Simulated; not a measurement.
# Hg2Cl8CuRb2, PBE: a self-consistent calculation at fixed positions

Program: an electronic-structure code (development build), plane waves with its own PAW datasets. The cell is a known structure type with other elements put in, then strained and with its atoms displaced. It was generated, and needn't be a real material.

## Input

Lengths are in Å, energies in eV and positions fractional. Keys for the starting density, mixing and convergence are left out.

```yaml
crystal:
  lattice:
    - [5.722526, 3.207271, 0.116948]
    - [5.951519, -3.591733, 0.063411]
    - [3.277625, -0.185312, -9.35963]
  atoms:
    - { symbol: Hg, position: [0.146054, 0.117688, 0.614579] }
    - { symbol: Hg, position: [0.862706, 0.850016, 0.401383] }
    - { symbol: Cl, position: [0.909958, 0.893089, 0.679967] }
    - { symbol: Cl, position: [0.093912, 0.064808, 0.302509] }
    - { symbol: Cl, position: [0.868504, 0.390434, 0.861119] }
    - { symbol: Cl, position: [0.615526, 0.149104, 0.103658] }
    - { symbol: Cl, position: [0.113891, 0.633205, 0.13844] }
    - { symbol: Cl, position: [0.340713, 0.889301, 0.894898] }
    - { symbol: Cu, position: [0.986674, 0.981749, 0.001049] }
    - { symbol: Rb, position: [0.350697, 0.394171, 0.816765] }
    - { symbol: Rb, position: [0.645243, 0.620403, 0.171054] }
    - { symbol: Cl, position: [0.320016, 0.35258, 0.502135] }
    - { symbol: Cl, position: [0.65171, 0.630918, 0.512925] }
kpoints:
  mp_grid: { grid: [3, 3, 2], shift: [0.5, 0.0, 0.5] }
magnetization:
  spin_polarized: false
scf:
  occupations: { method: fermi_dirac }
  lower_state_search: "off"
hamiltonian:
  pseudopotentials: { kind: paw }
  xc: pbe
basis:
  ecutwfc: 420
```

## Result

- Free energy: -49435.3557 eV per cell, -3802.7197 eV per atom (its zero depends on the PAW datasets)
- Energy extrapolated to zero smearing: -49435.3006 eV per cell
- Valence electrons: 133
- k-points at the start of the run: 9
- Spin: not polarised

Electrons near each atom are the smooth valence density's integral over a sphere (radii in Å: Hg 1.40, Cl 1.28, Cu 1.40, Rb 1.40). The spheres may overlap, only waves up to 11 Å⁻¹ are summed, and the values aren't ionic charges.

| Atom | Electrons |
|---|---|
| Hg 1 | 18.44 |
| Hg 2 | 18.43 |
| Cl 3 | 6.13 |
| Cl 4 | 6.14 |
| Cl 5 | 6.16 |
| Cl 6 | 6.22 |
| Cl 7 | 6.21 |
| Cl 8 | 6.26 |
| Cu 9 | 18.65 |
| Rb 10 | 7.46 |
| Rb 11 | 7.45 |
| Cl 12 | 6.22 |
| Cl 13 | 6.17 |

Long-wave Fourier components of the smooth valence density, as its integral over the cell times exp(-iG·r), in electrons:

| h k l | d, Å | Re | Im |
|---|---|---|---|
| 0 0 1 | 9.408 | -3.10 | 2.04 |
| 0 1 0 | 5.940 | 31.7 | 5.39 |
| 1 0 0 | 5.642 | 35.3 | -0.43 |
| 1 1 1 | 5.601 | 39.1 | 2.23 |
| 1 1 0 | 5.532 | 12.6 | 3.06 |
| 0 1 1 | 5.500 | 18.4 | -0.25 |
| 1 0 1 | 5.185 | 17.3 | 1.37 |
| 0 0 2 | 4.704 | 20.3 | -3.35 |
| 0 1 -1 | 4.651 | -17.7 | -1.43 |
| 1 0 -1 | 4.554 | -18.9 | 0.92 |
| 1 1 2 | 4.316 | -4.56 | 4.06 |
| 1 1 -1 | 4.223 | 7.66 | 1.87 |
| 0 1 2 | 4.070 | 4.47 | 1.57 |
| 1 0 2 | 3.905 | 0.28 | 4.57 |

This state isn't known to be the ground state.
